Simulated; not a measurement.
# O8Mg4F4, r2SCAN: a self-consistent calculation at fixed positions

Program: an electronic-structure code (development build), plane waves with its own PAW datasets. The cell is a known structure type with other elements put in, at an estimated volume. It was generated, and needn't be a real material.

## Input

Lengths are in Å, energies in eV and positions fractional. Keys for the starting density, mixing and convergence are left out.

```yaml
crystal:
  lattice:
    - [2.921952, 0.0, 0.0]
    - [0.0, 5.093791, 0.0]
    - [0.0, 0.0, 9.917192]
  atoms:
    - { symbol: O, position: [0.25, 0.249, 0.461] }
    - { symbol: O, position: [0.75, 0.251, 0.961] }
    - { symbol: O, position: [0.75, 0.751, 0.539] }
    - { symbol: O, position: [0.25, 0.749, 0.039] }
    - { symbol: Mg, position: [0.25, 0.796, 0.631] }
    - { symbol: Mg, position: [0.75, 0.704, 0.131] }
    - { symbol: Mg, position: [0.75, 0.204, 0.369] }
    - { symbol: Mg, position: [0.25, 0.296, 0.869] }
    - { symbol: O, position: [0.25, 0.046, 0.745] }
    - { symbol: O, position: [0.75, 0.454, 0.245] }
    - { symbol: O, position: [0.75, 0.954, 0.255] }
    - { symbol: O, position: [0.25, 0.546, 0.755] }
    - { symbol: F, position: [0.25, 0.189, 0.131] }
    - { symbol: F, position: [0.75, 0.311, 0.631] }
    - { symbol: F, position: [0.75, 0.811, 0.869] }
    - { symbol: F, position: [0.25, 0.689, 0.369] }
kpoints:
  mp_grid: { grid: [6, 4, 2], shift: [0.0, 0.5, 0.5] }
magnetization:
  spin_polarized: false
scf:
  occupations: { method: fermi_dirac }
  lower_state_search: "off"
hamiltonian:
  pseudopotentials: { kind: paw }
  xc: r2scan
basis:
  ecutwfc: 500
```

## Result

- Free energy: -15459.9255 eV per cell, -966.2453 eV per atom (its zero depends on the PAW datasets)
- Energy extrapolated to zero smearing: -15459.5455 eV per cell
- Valence electrons: 116
- k-points at the start of the run: 8
- Spin: not polarised

Electrons near each atom are the smooth valence density's integral over a sphere (radii in Å: O 0.95, Mg 1.40, F 0.96). The spheres may overlap, only waves up to 11 Å⁻¹ are summed, and the values aren't ionic charges.

| Atom | Electrons |
|---|---|
| O 1 | 5.59 |
| O 2 | 5.59 |
| O 3 | 5.59 |
| O 4 | 5.59 |
| Mg 5 | 11.96 |
| Mg 6 | 11.96 |
| Mg 7 | 11.96 |
| Mg 8 | 11.96 |
| O 9 | 5.53 |
| O 10 | 5.53 |
| O 11 | 5.53 |
| O 12 | 5.53 |
| F 13 | 6.44 |
| F 14 | 6.44 |
| F 15 | 6.44 |
| F 16 | 6.44 |

Long-wave Fourier components of the smooth valence density, as its integral over the cell times exp(-iG·r), in electrons:

| h k l | d, Å | Re | Im |
|---|---|---|---|
| 0 0 2 | 4.959 | -6.75 | 0.00 |
| 0 1 1 | 4.531 | -0.80 | 0.00 |
| 0 1 -1 | 4.531 | -0.80 | 0.00 |
| 0 1 2 | 3.553 | 16.8 | 0.00 |
| 0 1 -2 | 3.553 | -16.8 | 0.00 |
| 1 0 1 | 2.803 | 17.9 | 0.00 |
| 1 0 -1 | 2.803 | -17.9 | 0.00 |
| 0 1 3 | 2.773 | 1.65 | 0.00 |
| 0 1 -3 | 2.773 | 1.65 | 0.00 |
| 0 2 0 | 2.547 | -38.9 | 0.00 |
| 0 0 4 | 2.479 | -21.1 | 0.00 |
| 0 2 1 | 2.467 | -11.8 | 0.00 |
| 0 2 -1 | 2.467 | 11.8 | 0.00 |
| 1 1 1 | 2.456 | -14.2 | 0.00 |

This state isn't known to be the ground state.
